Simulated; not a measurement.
# Ho4H7, PBE: a self-consistent calculation at fixed positions

Program: an electronic-structure code (development build), plane waves with its own PAW datasets. The cell is a crystal's, with a point defect. It was generated, and needn't be a real material.

## Input

Lengths are in Å, energies in eV and positions fractional. Keys for the starting density, mixing and convergence are left out.

```yaml
crystal:
  lattice:
    - [-2.649921, 2.66633, 5.327222]
    - [2.384498, -2.633399, 5.178045]
    - [2.503546, 2.636201, -0.058123]
  atoms:
    - { symbol: Ho, position: [0.985633, 0.995872, 0.961702] }
    - { symbol: Ho, position: [0.973141, 0.484393, 0.465632] }
    - { symbol: Ho, position: [0.489586, 0.96738, 0.546051] }
    - { symbol: Ho, position: [0.494359, 0.496715, 0.01206] }
    - { symbol: H, position: [0.108731, 0.184542, 0.514412] }
    - { symbol: H, position: [0.13228, 0.595245, 0.051597] }
    - { symbol: H, position: [0.646726, 0.117194, 0.997494] }
    - { symbol: H, position: [0.607904, 0.636112, 0.538106] }
    - { symbol: H, position: [0.348967, 0.388857, 0.599102] }
    - { symbol: H, position: [0.36166, 0.845437, 0.049665] }
    - { symbol: H, position: [0.92531, 0.823337, 0.50188] }
kpoints:
  mp_grid: { grid: [3, 3, 5], shift: [0.0, 0.0, 0.5] }
magnetization:
  spin_polarized: false
scf:
  occupations: { method: fermi_dirac }
  lower_state_search: "off"
hamiltonian:
  pseudopotentials: { kind: paw }
  xc: pbe
basis:
  ecutwfc: 420
```

## Result

- Free energy: -45383.4297 eV per cell, -4125.7663 eV per atom (its zero depends on the PAW datasets)
- Energy extrapolated to zero smearing: -45382.1303 eV per cell
- Valence electrons: 91
- k-points at the start of the run: 23
- Spin: not polarised

Electrons near each atom are the smooth valence density's integral over a sphere (radii in Å: Ho 1.40, H 0.66). The spheres may overlap, only waves up to 11 Å⁻¹ are summed, and the values aren't ionic charges.

| Atom | Electrons |
|---|---|
| Ho 1 | 18.99 |
| Ho 2 | 19.11 |
| Ho 3 | 18.99 |
| Ho 4 | 19.04 |
| H 5 | 0.73 |
| H 6 | 0.67 |
| H 7 | 0.69 |
| H 8 | 0.73 |
| H 9 | 0.68 |
| H 10 | 0.71 |
| H 11 | 0.71 |

Long-wave Fourier components of the smooth valence density, as the integral over the cell of the density times exp(-iG·r), in electrons:

| h k l | d, Å | Re | Im |
|---|---|---|---|
| 1 0 0 | 6.111 | -0.55 | 1.90 |
| 0 1 0 | 5.876 | -0.42 | 2.82 |
| 1 1 0 | 5.247 | 1.03 | -5.33 |
| 1 -1 0 | 3.648 | 0.79 | 2.97 |
| 0 0 1 | 3.629 | -0.29 | 3.86 |
| 2 1 0 | 3.207 | -0.47 | 1.33 |
| 0 1 -1 | 3.175 | 1.47 | -11.9 |
| 1 0 1 | 3.155 | -1.01 | -3.94 |
| 1 2 0 | 3.104 | 1.17 | -0.75 |
| 1 0 -1 | 3.087 | -1.63 | 1.93 |
| 2 0 0 | 3.055 | 54.0 | 8.86 |
| 1 1 -1 | 3.032 | 53.0 | 9.03 |
| 0 1 1 | 3.007 | 0.25 | 9.73 |
| 1 1 1 | 2.939 | 51.4 | 11.1 |

This state isn't known to be the ground state. Spin polarisation was switched off, and a magnetic state may lie much lower.
